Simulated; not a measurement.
# Tl2Sn2Si2Li2Ga2, a composed functional: a self-consistent calculation at fixed positions

Program: an electronic-structure code (development build), plane waves with its own PAW datasets. The cell is a stack of two films. It was generated, and needn't be a real material.

## Input

Lengths are in Å, energies in eV and positions fractional. Keys for the starting density, mixing and convergence are left out.

```yaml
crystal:
  lattice:
    - [4.454809, -0.027229, -0.166032]
    - [0.02954, -4.853404, 0.090439]
    - [-0.452374, -0.227131, 11.931641]
  atoms:
    - { symbol: Tl, position: [0.182753, 0.704794, 0.119612] }
    - { symbol: Sn, position: [0.692794, 0.719497, 0.359037] }
    - { symbol: Sn, position: [0.675894, 0.210766, 0.119555] }
    - { symbol: Tl, position: [0.1872, 0.21164, 0.35375] }
    - { symbol: Si, position: [0.293436, 0.634017, 0.673834] }
    - { symbol: Si, position: [0.79508, 0.126025, 0.904531] }
    - { symbol: Li, position: [0.778407, 0.131673, 0.674757] }
    - { symbol: Li, position: [0.289079, 0.642955, 0.903979] }
    - { symbol: Ga, position: [0.791609, 0.639691, 0.559568] }
    - { symbol: Ga, position: [0.28219, 0.132824, 0.788498] }
kpoints:
  mp_grid: { grid: [4, 4, 2], shift: [0.5, 0.5, 0.5] }
magnetization:
  spin_polarized: false
scf:
  occupations: { method: cold, width: 0.1789 }
  lower_state_search: "off"
hamiltonian:
  pseudopotentials: { kind: paw }
  xc: { exchange: r2scan, correlation: pbe }
basis:
  ecutwfc: 500
```

## Result

- Free energy: -44255.3483 eV per cell, -4425.5348 eV per atom (its zero depends on the PAW datasets)
- Energy extrapolated to zero smearing: -44255.3403 eV per cell
- Valence electrons: 94
- k-points at the start of the run: 16
- Spin: not polarised

Electrons near each atom are the smooth valence density's integral over a sphere (radii in Å: Tl 1.40, Sn 1.40, Si 1.40, Li 1.40, Ga 1.40). The spheres may overlap, only waves up to 11 Å⁻¹ are summed, and the values aren't ionic charges.

| Atom | Electrons |
|---|---|
| Tl 1 | 11.23 |
| Sn 2 | 12.21 |
| Sn 3 | 12.09 |
| Tl 4 | 11.19 |
| Si 5 | 3.03 |
| Si 6 | 3.07 |
| Li 7 | 2.60 |
| Li 8 | 2.53 |
| Ga 9 | 12.08 |
| Ga 10 | 11.96 |

Long-wave Fourier components of the smooth valence density, as its integral over the cell times exp(-iG·r), in electrons:

| h k l | d, Å | Re | Im |
|---|---|---|---|
| 0 0 1 | 11.900 | -3.47 | -11.4 |
| 0 0 2 | 5.950 | -6.63 | -2.38 |
| 0 1 0 | 4.850 | 0.73 | 0.60 |
| 0 1 1 | 4.553 | 12.9 | -7.12 |
| 1 0 0 | 4.445 | -0.44 | 1.95 |
| 0 1 -1 | 4.433 | 3.68 | -15.8 |
| 1 0 -1 | 4.271 | -11.0 | -11.8 |
| 1 0 1 | 4.065 | 4.15 | -12.9 |
| 0 0 3 | 3.967 | -3.27 | -17.6 |
| 0 1 2 | 3.832 | -5.14 | 20.6 |
| 1 0 -2 | 3.697 | -7.67 | 17.8 |
| 0 1 -2 | 3.691 | -16.7 | 5.23 |
| 1 0 2 | 3.439 | 14.5 | 13.1 |
| 1 1 0 | 3.301 | -12.4 | -4.29 |

This state isn't known to be the ground state.
